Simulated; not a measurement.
# PbN2Ir2, LDA +U: a self-consistent calculation at fixed positions

Program: an electronic-structure code (development build), plane waves with its own PAW datasets. The cell is a known structure type with other elements put in, at an estimated volume. It was generated, and needn't be a real material.

## Input

Lengths are in Å, energies in eV and positions fractional. Keys for the starting density, mixing and convergence are left out.

```yaml
crystal:
  lattice:
    - [3.86589135, 3.91824754, 0.0]
    - [3.86589135, -3.91824754, 0.0]
    - [0.0, 0.0, -3.74325475]
  atoms:
    - { symbol: Pb, position: [0.0, 0.0, 0.0], spin: 0.0 }
    - { symbol: "N", position: [0.25, 0.75, 0.0], spin: 0.0 }
    - { symbol: "N", position: [0.75, 0.25, 0.0], spin: 0.0 }
    - { symbol: Ir, position: [0.226, 0.226, 0.5], spin: 1.0 }
    - { symbol: Ir, position: [0.774, 0.774, 0.5], spin: 1.0 }
kpoints:
  mp_grid: { grid: [3, 3, 5], shift: [0.5, 0.5, 0.5] }
magnetization:
  spin_polarized: true
scf:
  occupations: { method: gaussian, width: 0.0158 }
hamiltonian:
  pseudopotentials: { kind: paw }
  xc: lda
  hubbard:
    projectors: all-electron-ortho-atomic
    sites: [{ species: Ir, l: d, u_eff: 1.41 }]
    double_counting: amf
basis:
  ecutwfc: 420
```

## Result

- Free energy: -35657.0167 eV per cell, -7131.4033 eV per atom (its zero depends on the PAW datasets)
- Energy extrapolated to zero smearing: -35657.0164 eV per cell
- Valence electrons: 58
- k-points at the start of the run: 12
- Spin: collinear
- Total spin moment of the cell: about 4.3 μB

Electrons near each atom are the smooth valence density's integral over a sphere (radii in Å: Pb 1.40, N 1.02, Ir 1.40). The spheres may overlap, only waves up to 11 Å⁻¹ are summed, and the values aren't ionic charges. The spin moments are the program's own, from other spheres that don't overlap.

| Atom | Electrons | Spin moment, μB |
|---|---|---|
| Pb 1 | 12.93 | 0.02 |
| N 2 | 4.39 | 0.79 |
| N 3 | 4.39 | 0.79 |
| Ir 4 | 15.57 | 1.02 |
| Ir 5 | 15.57 | 1.02 |

Long-wave Fourier components of the smooth valence density, as its integral over the cell times exp(-iG·r), in electrons:

| h k l | d, Å | Re | Im |
|---|---|---|---|
| 0 1 0 | 5.504 | 15.6 | 0.00 |
| 1 0 0 | 5.504 | 15.6 | 0.00 |
| 1 -1 0 | 3.918 | 25.8 | 0.00 |
| 1 1 0 | 3.866 | -6.03 | 0.00 |
| 0 0 1 | 3.743 | -6.94 | 0.00 |
| 0 1 1 | 3.095 | 4.43 | 0.00 |
| 0 1 -1 | 3.095 | 4.43 | 0.00 |
| 1 0 1 | 3.095 | 4.43 | 0.00 |
| 1 0 -1 | 3.095 | 4.43 | 0.00 |
| 0 2 0 | 2.752 | -16.6 | 0.00 |
| 2 0 0 | 2.752 | -16.6 | 0.00 |
| 1 -1 1 | 2.707 | -17.1 | 0.00 |
| 1 -1 -1 | 2.707 | -17.1 | 0.00 |
| 1 1 1 | 2.689 | 29.2 | 0.00 |

This state isn't known to be the ground state.
